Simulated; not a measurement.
# Sr2CdSe2O6, r2SCAN: a self-consistent calculation at fixed positions

Program: an electronic-structure code (development build), plane waves with its own PAW datasets. The cell is a known structure type with other elements put in, at an estimated volume. It was generated, and needn't be a real material.

## Input

Lengths are in Å, energies in eV and positions fractional. Keys for the starting density, mixing and convergence are left out.

```yaml
crystal:
  lattice:
    - [5.634891, 0.0, 0.0]
    - [-2.817446, 4.879959, 0.0]
    - [0.0, -3.253303, 6.246792]
  atoms:
    - { symbol: Sr, position: [0.80396, 0.60782, 0.41178] }
    - { symbol: Sr, position: [0.19604, 0.39218, 0.58822] }
    - { symbol: Cd, position: [0.0, 0.0, 0.0] }
    - { symbol: Se, position: [0.624, 0.2479, 0.8719] }
    - { symbol: Se, position: [0.376, 0.7521, 0.1281] }
    - { symbol: O, position: [0.74196, 0.01822, 0.76018] }
    - { symbol: O, position: [0.74196, 0.48392, 0.76018] }
    - { symbol: O, position: [0.27626, 0.01822, 0.76018] }
    - { symbol: O, position: [0.25804, 0.98178, 0.23982] }
    - { symbol: O, position: [0.72374, 0.98178, 0.23982] }
    - { symbol: O, position: [0.25804, 0.51608, 0.23982] }
kpoints:
  mp_grid: { grid: [4, 4, 3], shift: [0.0, 0.5, 0.0] }
magnetization:
  spin_polarized: false
scf:
  occupations: { method: cold, width: 0.1645 }
  lower_state_search: "off"
hamiltonian:
  pseudopotentials: { kind: paw }
  xc: r2scan
basis:
  ecutwfc: 500
```

## Result

- Free energy: -29744.1969 eV per cell, -2704.0179 eV per atom (its zero depends on the PAW datasets)
- Energy extrapolated to zero smearing: -29744.1986 eV per cell
- Valence electrons: 108
- k-points at the start of the run: 24
- Spin: not polarised

Electrons near each atom are the smooth valence density's integral over a sphere (radii in Å: Sr 1.40, Cd 1.40, Se 1.40, O 0.95). The spheres may overlap, only waves up to 11 Å⁻¹ are summed, and the values aren't ionic charges.

| Atom | Electrons |
|---|---|
| Sr 1 | 8.00 |
| Sr 2 | 8.00 |
| Cd 3 | 18.73 |
| Se 4 | 17.29 |
| Se 5 | 17.29 |
| O 6 | 5.83 |
| O 7 | 5.83 |
| O 8 | 5.83 |
| O 9 | 5.83 |
| O 10 | 5.83 |
| O 11 | 5.83 |

Long-wave Fourier components of the smooth valence density, as its integral over the cell times exp(-iG·r), in electrons:

| h k l | d, Å | Re | Im |
|---|---|---|---|
| 0 0 1 | 6.247 | 26.5 | 0.00 |
| 1 -1 0 | 4.723 | -0.41 | 0.00 |
| 0 1 -1 | 4.723 | -0.39 | 0.00 |
| 1 0 0 | 4.723 | -0.39 | 0.00 |
| 0 1 0 | 4.328 | 16.9 | 0.00 |
| 1 0 -1 | 4.328 | 16.9 | 0.00 |
| 1 -1 1 | 4.328 | 16.8 | 0.00 |
| 1 -1 -1 | 3.380 | -15.9 | 0.00 |
| 0 1 -2 | 3.380 | -15.9 | 0.00 |
| 1 0 1 | 3.380 | -15.9 | 0.00 |
| 0 0 2 | 3.123 | -9.67 | 0.00 |
| 0 1 1 | 2.973 | 41.0 | 0.00 |
| 1 0 -2 | 2.973 | 41.0 | 0.00 |
| 1 -1 2 | 2.973 | 41.0 | 0.00 |

This state isn't known to be the ground state.
